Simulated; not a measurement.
# Sn6Gd2, r2SCAN: a self-consistent calculation at fixed positions

Program: an electronic-structure code (development build), plane waves with its own PAW datasets. The cell is strained, with displaced atoms. It was generated, and needn't be a real material.

## Input

Lengths are in Å, energies in eV and positions fractional. Keys for the starting density, mixing and convergence are left out.

```yaml
crystal:
  lattice:
    - [9.21755, -0.187144, 0.058318]
    - [-0.093572, 4.76885, -0.181889]
    - [0.029159, -0.181889, 4.466381]
  atoms:
    - { symbol: Sn, position: [0.986277, 0.485549, 0.473151] }
    - { symbol: Sn, position: [0.520828, 0.44721, 0.558997] }
    - { symbol: Sn, position: [0.262147, 0.968992, 0.525283] }
    - { symbol: Sn, position: [0.752371, 0.968897, 0.48111] }
    - { symbol: Sn, position: [0.258842, 0.492783, 0.996733] }
    - { symbol: Sn, position: [0.758923, 0.489586, 0.010183] }
    - { symbol: Gd, position: [0.998423, 0.003482, 0.984199] }
    - { symbol: Gd, position: [0.492963, 0.013268, 0.00331] }
kpoints:
  mp_grid: { grid: [2, 4, 4], shift: [0.5, 0.5, 0.0] }
magnetization:
  spin_polarized: false
scf:
  occupations: { method: fermi_dirac, width: 0.0102 }
  lower_state_search: standard
hamiltonian:
  pseudopotentials: { kind: paw }
  xc: r2scan
basis:
  ecutwfc: 500
```

## Result

- Free energy: -54911.5346 eV per cell, -6863.9418 eV per atom (its zero depends on the PAW datasets)
- Energy extrapolated to zero smearing: -54911.5344 eV per cell
- Valence electrons: 120
- k-points at the start of the run: 16
- Spin: not polarised

Electrons near each atom are the smooth valence density's integral over a sphere (radii in Å: Sn 1.40, Gd 1.40). The spheres may overlap, only waves up to 11 Å⁻¹ are summed, and the values aren't ionic charges.

| Atom | Electrons |
|---|---|
| Sn 1 | 12.30 |
| Sn 2 | 12.33 |
| Sn 3 | 12.30 |
| Sn 4 | 12.32 |
| Sn 5 | 12.27 |
| Sn 6 | 12.34 |
| Gd 7 | 15.93 |
| Gd 8 | 15.98 |

Long-wave Fourier components of the smooth valence density, as the integral over the cell of the density times exp(-iG·r), in electrons:

| h k l | d, Å | Re | Im |
|---|---|---|---|
| 1 0 0 | 9.212 | -0.72 | 2.27 |
| 0 1 0 | 4.755 | 6.50 | -3.05 |
| 2 0 0 | 4.606 | 5.84 | 4.96 |
| 0 0 1 | 4.456 | 7.04 | 3.11 |
| 1 -1 0 | 4.294 | -1.83 | -5.73 |
| 1 1 0 | 4.159 | -0.46 | 0.51 |
| 1 0 1 | 4.028 | 3.24 | -6.56 |
| 1 0 -1 | 3.995 | -3.29 | 1.30 |
| 0 1 -1 | 3.386 | 3.51 | -2.28 |
| 2 -1 0 | 3.375 | 7.03 | 8.89 |
| 2 1 0 | 3.245 | 5.32 | -5.63 |
| 2 0 1 | 3.220 | 6.65 | 4.76 |
| 1 -1 1 | 3.216 | 4.62 | 7.42 |
| 2 0 -1 | 3.186 | 4.76 | -0.30 |

This state isn't known to be the ground state. Spin polarisation was switched off, and a magnetic state may lie much lower.
